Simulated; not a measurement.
# F12I2P2, PBE: a self-consistent calculation at fixed positions

Program: an electronic-structure code (development build), plane waves with its own PAW datasets. The cell is a known structure type with other elements put in, then strained and with its atoms displaced. It was generated, and needn't be a real material.

## Input

Lengths are in Å, energies in eV and positions fractional. Keys for the starting density, mixing and convergence are left out.

```yaml
crystal:
  lattice:
    - [7.693208, 0.208024, -0.14853]
    - [0.208024, 7.952316, -0.102914]
    - [-0.091107, -0.063127, 4.975929]
  atoms:
    - { symbol: F, position: [0.177567, 0.666537, 0.158806] }
    - { symbol: F, position: [0.664952, 0.817724, 0.859613] }
    - { symbol: F, position: [0.815407, 0.324214, 0.202796] }
    - { symbol: F, position: [0.313803, 0.196965, 0.835461] }
    - { symbol: I, position: [0.985309, 0.520028, 0.151653] }
    - { symbol: I, position: [0.515443, 0.994311, 0.877048] }
    - { symbol: P, position: [0.019444, 0.996087, 0.51959] }
    - { symbol: P, position: [0.514065, 0.480935, 0.471365] }
    - { symbol: F, position: [0.340241, 0.58756, 0.732108] }
    - { symbol: F, position: [0.581505, 0.669312, 0.258649] }
    - { symbol: F, position: [0.643245, 0.444877, 0.701043] }
    - { symbol: F, position: [0.408888, 0.350282, 0.300815] }
    - { symbol: F, position: [0.858235, 0.923525, 0.326834] }
    - { symbol: F, position: [0.086122, 0.857851, 0.708112] }
    - { symbol: F, position: [0.169346, 0.061716, 0.313479] }
    - { symbol: F, position: [0.91162, 0.139399, 0.702905] }
kpoints:
  mp_grid: { grid: [3, 3, 4], shift: [0.5, 0.5, 0.5] }
magnetization:
  spin_polarized: false
scf:
  occupations: { method: fermi_dirac }
  lower_state_search: "off"
hamiltonian:
  pseudopotentials: { kind: paw }
  xc: pbe
basis:
  ecutwfc: 420
```

## Result

- Free energy: -26228.2147 eV per cell, -1639.2634 eV per atom (its zero depends on the PAW datasets)
- Energy extrapolated to zero smearing: -26228.0110 eV per cell
- Valence electrons: 128
- k-points at the start of the run: 18
- Spin: not polarised

Electrons near each atom are the smooth valence density's integral over a sphere (radii in Å: F 0.96, I 1.40, P 1.39). The spheres may overlap, only waves up to 11 Å⁻¹ are summed, and the values aren't ionic charges.

| Atom | Electrons |
|---|---|
| F 1 | 6.70 |
| F 2 | 6.82 |
| F 3 | 6.64 |
| F 4 | 6.63 |
| I 5 | 15.13 |
| I 6 | 15.44 |
| P 7 | 8.07 |
| P 8 | 7.14 |
| F 9 | 6.55 |
| F 10 | 6.56 |
| F 11 | 6.81 |
| F 12 | 6.75 |
| F 13 | 6.69 |
| F 14 | 6.78 |
| F 15 | 6.65 |
| F 16 | 6.68 |

Long-wave Fourier components of the smooth valence density, as its integral over the cell times exp(-iG·r), in electrons:

| h k l | d, Å | Re | Im |
|---|---|---|---|
| 0 1 0 | 7.942 | -0.12 | 4.00 |
| 1 0 0 | 7.681 | -0.98 | 1.05 |
| 1 1 0 | 5.672 | -1.19 | 0.68 |
| 1 -1 0 | 5.382 | 0.53 | -1.05 |
| 0 0 1 | 4.972 | 10.7 | -2.12 |
| 0 1 -1 | 4.261 | -1.91 | -17.4 |
| 1 0 -1 | 4.245 | -6.78 | 20.7 |
| 0 1 1 | 4.169 | -0.63 | 26.0 |
| 1 0 1 | 4.106 | -3.40 | -19.5 |
| 0 2 0 | 3.971 | 20.6 | -1.67 |
| 2 0 0 | 3.841 | 15.4 | -1.29 |
| 1 1 -1 | 3.824 | -28.9 | -3.09 |
| 1 -1 -1 | 3.669 | -22.2 | 0.67 |
| 1 1 1 | 3.659 | -29.6 | 4.49 |

This state isn't known to be the ground state.
